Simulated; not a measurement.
# Ta2P2, PBE: a self-consistent calculation at fixed positions

Program: an electronic-structure code (development build), plane waves with its own PAW datasets. The cell is strained, with displaced atoms. It was generated, and needn't be a real material.

## Input

Lengths are in Å, energies in eV and positions fractional. Keys for the starting density, mixing and convergence are left out.

```yaml
crystal:
  lattice:
    - [-0.007343, 3.365479, -0.014283]
    - [3.215026, -0.007343, 0.074915]
    - [1.475721, 1.703496, -5.653092]
  atoms:
    - { symbol: Ta, position: [0.995773, 0.984581, 0.018419] }
    - { symbol: Ta, position: [0.766903, 0.236557, 0.511429] }
    - { symbol: P, position: [0.537454, 0.500212, 0.985906] }
    - { symbol: P, position: [0.228781, 0.769414, 0.496651] }
kpoints:
  mp_grid: { grid: [6, 6, 3], shift: [0.0, 0.5, 0.5] }
magnetization:
  spin_polarized: false
scf:
  occupations: { method: fermi_dirac }
  lower_state_search: "off"
hamiltonian:
  pseudopotentials: { kind: paw }
  xc: pbe
basis:
  ecutwfc: 420
```

## Result

- Free energy: -21375.5299 eV per cell, -5343.8825 eV per atom (its zero depends on the PAW datasets)
- Energy extrapolated to zero smearing: -21375.5032 eV per cell
- Valence electrons: 36
- k-points at the start of the run: 54
- Spin: not polarised

Electrons near each atom are the smooth valence density's integral over a sphere (radii in Å: Ta 1.40, P 1.39). The spheres may overlap, only waves up to 11 Å⁻¹ are summed, and the values aren't ionic charges.

| Atom | Electrons |
|---|---|
| Ta 1 | 11.67 |
| Ta 2 | 11.73 |
| P 3 | 5.35 |
| P 4 | 5.44 |

Long-wave Fourier components of the smooth valence density, as its integral over the cell times exp(-iG·r), in electrons:

| h k l | d, Å | Re | Im |
|---|---|---|---|
| 0 0 1 | 5.679 | -0.07 | -0.22 |
| 1 0 1 | 3.234 | 3.45 | -5.29 |
| 1 0 0 | 3.219 | 6.23 | 5.74 |
| 0 1 0 | 3.129 | 5.78 | -4.31 |
| 0 1 1 | 3.055 | 4.54 | 4.59 |
| 0 0 2 | 2.839 | 15.3 | -1.95 |
| 1 0 2 | 2.526 | 5.51 | 2.99 |
| 0 1 -1 | 2.507 | 2.95 | 5.18 |
| 1 0 -1 | 2.505 | 3.68 | -2.94 |
| 0 1 2 | 2.396 | 3.63 | -4.60 |
| 1 -1 0 | 2.329 | 0.09 | 0.13 |
| 1 1 1 | 2.319 | -0.01 | 0.30 |
| 1 -1 1 | 2.185 | 9.05 | -1.72 |
| 1 1 0 | 2.168 | 9.10 | 0.29 |

This state isn't known to be the ground state.
